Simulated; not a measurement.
# Bi4Fe4O12, PBE +U: a self-consistent calculation at fixed positions

Program: an electronic-structure code (development build), plane waves with its own PAW datasets. The cell matches entry 2102915 of the Crystallography Open Database, at 1.027 times its volume per atom.

## Input

Lengths are in Å, energies in eV and positions fractional. Keys for the starting density, mixing and convergence are left out.

```yaml
crystal:
  lattice:
    - [2.82565638, -1.631398, 9.38061168]
    - [-2.82565638, 1.631398, 4.69030584]
    - [2.82565638, 4.89419401, 0.0]
  atoms:
    - { symbol: Bi, position: [0.0, 0.0, 0.0], spin: 0.0 }
    - { symbol: Bi, position: [0.5, 0.0, 0.5], spin: 0.0 }
    - { symbol: Bi, position: [0.0, 0.5, 0.5], spin: 0.0 }
    - { symbol: Bi, position: [0.5, 0.5, 0.0], spin: 0.0 }
    - { symbol: Fe, position: [0.22153, 0.22153, 0.0], spin: 4.0 }
    - { symbol: Fe, position: [0.72153, 0.22153, 0.5], spin: -4.0 }
    - { symbol: Fe, position: [0.22153, 0.72153, 0.5], spin: 4.0 }
    - { symbol: Fe, position: [0.72153, 0.72153, 0.0], spin: -4.0 }
    - { symbol: O, position: [0.16869, 0.52219, 0.2327], spin: 0.0 }
    - { symbol: O, position: [0.66869, 0.52219, 0.7327], spin: 0.0 }
    - { symbol: O, position: [0.22909, 0.40139, 0.7069], spin: 0.0 }
    - { symbol: O, position: [0.72909, 0.40139, 0.2069], spin: 0.0 }
    - { symbol: O, position: [0.46179, 0.93599, 0.0604], spin: 0.0 }
    - { symbol: O, position: [0.96179, 0.93599, 0.5604], spin: 0.0 }
    - { symbol: O, position: [0.16869, 0.02219, 0.2673], spin: 0.0 }
    - { symbol: O, position: [0.66869, 0.02219, 0.7673], spin: 0.0 }
    - { symbol: O, position: [0.22909, 0.90139, 0.7931], spin: 0.0 }
    - { symbol: O, position: [0.72909, 0.90139, 0.2931], spin: 0.0 }
    - { symbol: O, position: [0.46179, 0.43599, 0.4396], spin: 0.0 }
    - { symbol: O, position: [0.96179, 0.43599, 0.9396], spin: 0.0 }
kpoints:
  mp_grid: { grid: [3, 4, 3], shift: [0.5, 0.5, 0.5] }
magnetization:
  spin_polarized: true
scf:
  occupations: { method: fermi_dirac }
hamiltonian:
  pseudopotentials: { kind: paw }
  xc: pbe
  hubbard:
    projectors: all-electron-ortho-atomic
    sites: [{ species: Fe, l: d, u: 6.44, j: 0.53 }]
basis:
  ecutwfc: 420
```

## Result

- Free energy: -74302.7130 eV per cell, -3715.1356 eV per atom (its zero depends on the PAW datasets)
- Energy extrapolated to zero smearing: -74302.7130 eV per cell
- Valence electrons: 196
- k-points at the start of the run: 18 (the crystal's symmetry wasn't imposed)
- Spin: collinear
- Total spin moment of the cell: about 0.0 μB

Electrons near each atom are the smooth valence density's integral over a sphere (radii in Å: Bi 1.40, Fe 1.40, O 0.95). The spheres may overlap, only waves up to 11 Å⁻¹ are summed, and the values aren't ionic charges. The spin moments are the program's own, from other spheres that don't overlap.

| Atom | Electrons | Spin moment, μB |
|---|---|---|
| Bi 1 | 12.60 | 0.00 |
| Bi 2 | 12.60 | 0.00 |
| Bi 3 | 12.60 | 0.00 |
| Bi 4 | 12.60 | 0.00 |
| Fe 5 | 15.63 | -3.89 |
| Fe 6 | 15.63 | -3.89 |
| Fe 7 | 15.63 | 3.89 |
| Fe 8 | 15.63 | 3.89 |
| O 9 | 5.67 | -0.04 |
| O 10 | 5.67 | -0.04 |
| O 11 | 5.67 | -0.04 |
| O 12 | 5.67 | -0.04 |
| O 13 | 5.67 | -0.04 |
| O 14 | 5.67 | -0.04 |
| O 15 | 5.67 | 0.04 |
| O 16 | 5.67 | 0.04 |
| O 17 | 5.67 | 0.04 |
| O 18 | 5.67 | 0.04 |
| O 19 | 5.67 | 0.04 |
| O 20 | 5.67 | 0.04 |

Long-wave Fourier components of the smooth valence density, as its integral over the cell times exp(-iG·r), in electrons:

| h k l | d, Å | Re | Im |
|---|---|---|---|
| 1 1 1 | 4.018 | -20.0 | -31.2 |
| 1 1 -1 | 4.018 | -20.0 | -31.2 |
| 2 0 0 | 4.018 | -20.0 | -31.2 |
| 3 1 -1 | 2.856 | 53.3 | 16.2 |
| 3 1 1 | 2.856 | 53.3 | 16.2 |
| 2 2 0 | 2.856 | 53.3 | 16.2 |
| 0 0 2 | 2.826 | 53.1 | 0.00 |
| 1 -1 -1 | 2.826 | 53.1 | 0.00 |
| 1 -1 1 | 2.826 | 53.1 | 0.00 |
| 2 1 2 | 2.420 | 16.7 | -13.6 |
| 2 1 -2 | 2.420 | -16.7 | 13.6 |
| 3 0 -1 | 2.420 | 16.7 | -13.6 |
| 1 2 1 | 2.420 | -16.7 | 13.6 |
| 3 0 1 | 2.420 | -16.7 | 13.6 |

This state isn't known to be the ground state.
